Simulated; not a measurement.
# I3CsGe, BLYP: a self-consistent calculation at fixed positions

Program: an electronic-structure code (development build), plane waves with its own PAW datasets. The cell matches entry 4123710 of the Crystallography Open Database, at 1.004 times its volume per atom.

## Input

Lengths are in Å, energies in eV and positions fractional. Keys for the starting density, mixing and convergence are left out.

```yaml
crystal:
  lattice:
    - [4.184846, 2.416118, 3.541463]
    - [-4.184846, 2.416118, 3.541463]
    - [0.0, -4.832245, 3.541463]
  atoms:
    - { symbol: I, position: [0.50693, 0.99874, 0.50693] }
    - { symbol: I, position: [0.50693, 0.50693, 0.99874] }
    - { symbol: I, position: [0.99874, 0.50693, 0.50693] }
    - { symbol: Cs, position: [0.01, 0.01, 0.01] }
    - { symbol: Ge, position: [0.53943, 0.53943, 0.53943] }
kpoints:
  mp_grid: { grid: [3, 3, 3], shift: [0.0, 0.0, 0.0] }
magnetization:
  spin_polarized: false
scf:
  occupations: { method: cold, width: 0.087 }
  lower_state_search: "off"
hamiltonian:
  pseudopotentials: { kind: paw }
  xc: blyp
basis:
  ecutwfc: 420
```

## Result

- Free energy: -32591.1258 eV per cell, -6518.2252 eV per atom (its zero depends on the PAW datasets)
- Energy extrapolated to zero smearing: -32591.1258 eV per cell
- Valence electrons: 74
- k-points at the start of the run: 6
- Spin: not polarised

Electrons near each atom are the smooth valence density's integral over a sphere (radii in Å: I 1.40, Cs 1.40, Ge 1.40). The spheres may overlap, only waves up to 11 Å⁻¹ are summed, and the values aren't ionic charges.

| Atom | Electrons |
|---|---|
| I 1 | 15.11 |
| I 2 | 15.11 |
| I 3 | 15.11 |
| Cs 4 | 6.63 |
| Ge 5 | 12.59 |

Long-wave Fourier components of the smooth valence density, as its integral over the cell times exp(-iG·r), in electrons:

| h k l | d, Å | Re | Im |
|---|---|---|---|
| 0 0 1 | 5.988 | -20.2 | 4.01 |
| 0 1 0 | 5.988 | -20.2 | 4.01 |
| 1 0 0 | 5.988 | -20.2 | 4.01 |
| 0 1 1 | 4.285 | 1.86 | -6.17 |
| 1 1 0 | 4.285 | 1.86 | -6.17 |
| 1 0 1 | 4.285 | 1.86 | -6.17 |
| 0 1 -1 | 4.185 | 3.23 | 0.00 |
| 1 0 -1 | 4.185 | 3.23 | 0.00 |
| 1 -1 0 | 4.185 | 3.23 | 0.00 |
| 1 1 1 | 3.542 | 30.7 | 3.57 |
| 1 1 -1 | 3.430 | 27.6 | 1.39 |
| 1 -1 1 | 3.430 | 27.6 | 1.39 |
| 1 -1 -1 | 3.430 | 27.6 | -1.39 |
| 0 0 2 | 2.994 | 41.6 | -6.49 |

This state isn't known to be the ground state.
